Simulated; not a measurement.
# YbSbPb6K2, PBE: a self-consistent calculation at fixed positions

Program: an electronic-structure code (development build), plane waves with its own PAW datasets. The cell is a known structure type with other elements put in, at an estimated volume. It was generated, and needn't be a real material.

## Input

Lengths are in Å, energies in eV and positions fractional. Keys for the starting density, mixing and convergence are left out.

```yaml
crystal:
  lattice:
    - [0.0, 5.065805, 5.065805]
    - [5.065805, 0.0, 5.065805]
    - [5.065805, 5.065805, 0.0]
  atoms:
    - { symbol: Yb, position: [0.5, 0.5, 0.5] }
    - { symbol: Sb, position: [0.0, 0.0, 0.0] }
    - { symbol: Pb, position: [0.765, 0.235, 0.235] }
    - { symbol: Pb, position: [0.235, 0.765, 0.235] }
    - { symbol: Pb, position: [0.235, 0.765, 0.765] }
    - { symbol: Pb, position: [0.765, 0.235, 0.765] }
    - { symbol: Pb, position: [0.235, 0.235, 0.765] }
    - { symbol: Pb, position: [0.765, 0.765, 0.235] }
    - { symbol: K, position: [0.25, 0.25, 0.25] }
    - { symbol: K, position: [0.75, 0.75, 0.75] }
kpoints:
  mp_grid: { grid: [3, 3, 3], shift: [0.0, 0.0, 0.0] }
magnetization:
  spin_polarized: false
scf:
  occupations: { method: fermi_dirac, width: 0.0198 }
  lower_state_search: "off"
hamiltonian:
  pseudopotentials: { kind: paw }
  xc: pbe
basis:
  ecutwfc: 420
```

## Result

- Free energy: -94778.1748 eV per cell, -9477.8175 eV per atom (its zero depends on the PAW datasets)
- Energy extrapolated to zero smearing: -94778.1683 eV per cell
- Valence electrons: 141
- k-points at the start of the run: 4
- Spin: not polarised

Electrons near each atom are the smooth valence density's integral over a sphere (radii in Å: Yb 1.40, Sb 1.40, Pb 1.40, K 1.40). The spheres may overlap, only waves up to 11 Å⁻¹ are summed, and the values aren't ionic charges.

| Atom | Electrons |
|---|---|
| Yb 1 | 22.66 |
| Sb 2 | 14.60 |
| Pb 3 | 12.39 |
| Pb 4 | 12.39 |
| Pb 5 | 12.39 |
| Pb 6 | 12.39 |
| Pb 7 | 12.39 |
| Pb 8 | 12.39 |
| K 9 | 7.90 |
| K 10 | 7.90 |

Long-wave Fourier components of the smooth valence density, as its integral over the cell times exp(-iG·r), in electrons:

| h k l | d, Å | Re | Im |
|---|---|---|---|
| 0 0 1 | 5.849 | -2.17 | 0.00 |
| 0 1 0 | 5.849 | -2.17 | 0.00 |
| 1 0 0 | 5.849 | -2.17 | 0.00 |
| 1 1 1 | 5.849 | -2.17 | 0.00 |
| 0 1 1 | 5.066 | 40.8 | 0.00 |
| 1 0 1 | 5.066 | 40.8 | 0.00 |
| 1 1 0 | 5.066 | 40.8 | 0.00 |
| 0 1 -1 | 3.582 | 22.8 | 0.00 |
| 1 0 -1 | 3.582 | 22.8 | 0.00 |
| 1 1 2 | 3.582 | 22.8 | 0.00 |
| 1 2 1 | 3.582 | 22.8 | 0.00 |
| 1 -1 0 | 3.582 | 22.8 | 0.00 |
| 2 1 1 | 3.582 | 22.8 | 0.00 |
| 0 1 2 | 3.055 | -8.89 | 0.00 |

This state isn't known to be the ground state.
